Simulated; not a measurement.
# B4P2Fe9Ni, PBE: a self-consistent calculation at fixed positions

Program: an electronic-structure code (development build), plane waves with its own PAW datasets. The cell is a crystal's, with a point defect. It was generated, and needn't be a real material.

## Input

Lengths are in Å, energies in eV and positions fractional. Keys for the starting density, mixing and convergence are left out.

```yaml
crystal:
  lattice:
    - [0.124806, 5.350905, 0.043764]
    - [5.29113, 0.124806, -0.049421]
    - [2.75454, 2.696614, -5.02762]
  atoms:
    - { symbol: B, position: [0.879168, 0.378689, 0.001353] }
    - { symbol: B, position: [0.38109, 0.124798, 0.992379] }
    - { symbol: B, position: [0.122636, 0.620163, 0.001822] }
    - { symbol: B, position: [0.620905, 0.879339, 0.995935] }
    - { symbol: P, position: [0.254558, 0.241364, 0.492588] }
    - { symbol: P, position: [0.745834, 0.75587, 0.4986] }
    - { symbol: Fe, position: [0.007646, 0.999342, 0.000294], spin: -4.0 }
    - { symbol: Fe, position: [0.494671, 0.499095, 0.004912], spin: 4.0 }
    - { symbol: Fe, position: [0.810914, 0.306307, 0.722939], spin: -4.0 }
    - { symbol: Fe, position: [0.318239, 0.476431, 0.712844], spin: -4.0 }
    - { symbol: Fe, position: [0.473825, 0.974693, 0.71798], spin: 4.0 }
    - { symbol: Fe, position: [0.97036, 0.798665, 0.728247], spin: 4.0 }
    - { symbol: Fe, position: [0.690377, 0.532245, 0.28568], spin: -4.0 }
    - { symbol: Fe, position: [0.192917, 0.685384, 0.280357], spin: 4.0 }
    - { symbol: Ni, position: [0.033067, 0.205491, 0.272688], spin: 2.0 }
    - { symbol: Fe, position: [0.522199, 0.030722, 0.280329], spin: -4.0 }
kpoints:
  mp_grid: { grid: [4, 4, 4], shift: [0.5, 0.0, 0.5] }
magnetization:
  spin_polarized: true
scf:
  occupations: { method: cold, width: 0.0102 }
hamiltonian:
  pseudopotentials: { kind: paw }
  xc: pbe
total_charge: 1
basis:
  ecutwfc: 420
```

## Result

- Free energy: -48324.1670 eV per cell, -3020.2604 eV per atom (its zero depends on the PAW datasets)
- Energy extrapolated to zero smearing: -48324.1671 eV per cell
- Valence electrons: 183
- k-points at the start of the run: 32
- Spin: collinear
- Total spin moment of the cell: about -13.6 μB

Electrons near each atom are the smooth valence density's integral over a sphere (radii in Å: B 1.15, P 1.39, Fe 1.40, Ni 1.38). The spheres may overlap, only waves up to 11 Å⁻¹ are summed, and the values aren't ionic charges. The spin moments are the program's own, from other spheres that don't overlap.

| Atom | Electrons | Spin moment, μB |
|---|---|---|
| B 1 | 3.36 | 0.07 |
| B 2 | 3.41 | 0.07 |
| B 3 | 3.43 | 0.07 |
| B 4 | 3.41 | 0.07 |
| P 5 | 5.72 | 0.05 |
| P 6 | 5.63 | 0.05 |
| Fe 7 | 16.76 | -1.69 |
| Fe 8 | 16.83 | -1.69 |
| Fe 9 | 16.50 | -1.50 |
| Fe 10 | 16.47 | -1.65 |
| Fe 11 | 16.62 | -1.38 |
| Fe 12 | 16.54 | -1.40 |
| Fe 13 | 16.47 | -1.42 |
| Fe 14 | 16.54 | -1.52 |
| Ni 15 | 18.48 | -0.08 |
| Fe 16 | 16.62 | -1.31 |

Long-wave Fourier components of the smooth valence density, as its integral over the cell times exp(-iG·r), in electrons:

| h k l | d, Å | Re | Im |
|---|---|---|---|
| 0 0 1 | 5.024 | 9.20 | -2.59 |
| 1 0 0 | 4.753 | 0.79 | -2.02 |
| 0 1 1 | 4.715 | -1.90 | 0.93 |
| 1 0 1 | 4.686 | -0.30 | -2.54 |
| 0 1 0 | 4.641 | -1.41 | -2.17 |
| 1 1 1 | 3.851 | 0.38 | 1.85 |
| 1 -1 0 | 3.673 | 2.64 | 1.79 |
| 1 1 2 | 3.059 | 22.5 | 0.75 |
| 1 1 0 | 3.054 | 19.0 | -2.16 |
| 1 -1 -1 | 3.001 | 17.6 | 0.78 |
| 1 -1 1 | 2.930 | 23.4 | -2.13 |
| 1 0 -1 | 2.860 | 3.57 | 1.51 |
| 0 1 2 | 2.854 | -0.38 | 2.75 |
| 1 0 2 | 2.817 | -4.04 | 1.37 |

This state isn't known to be the ground state.
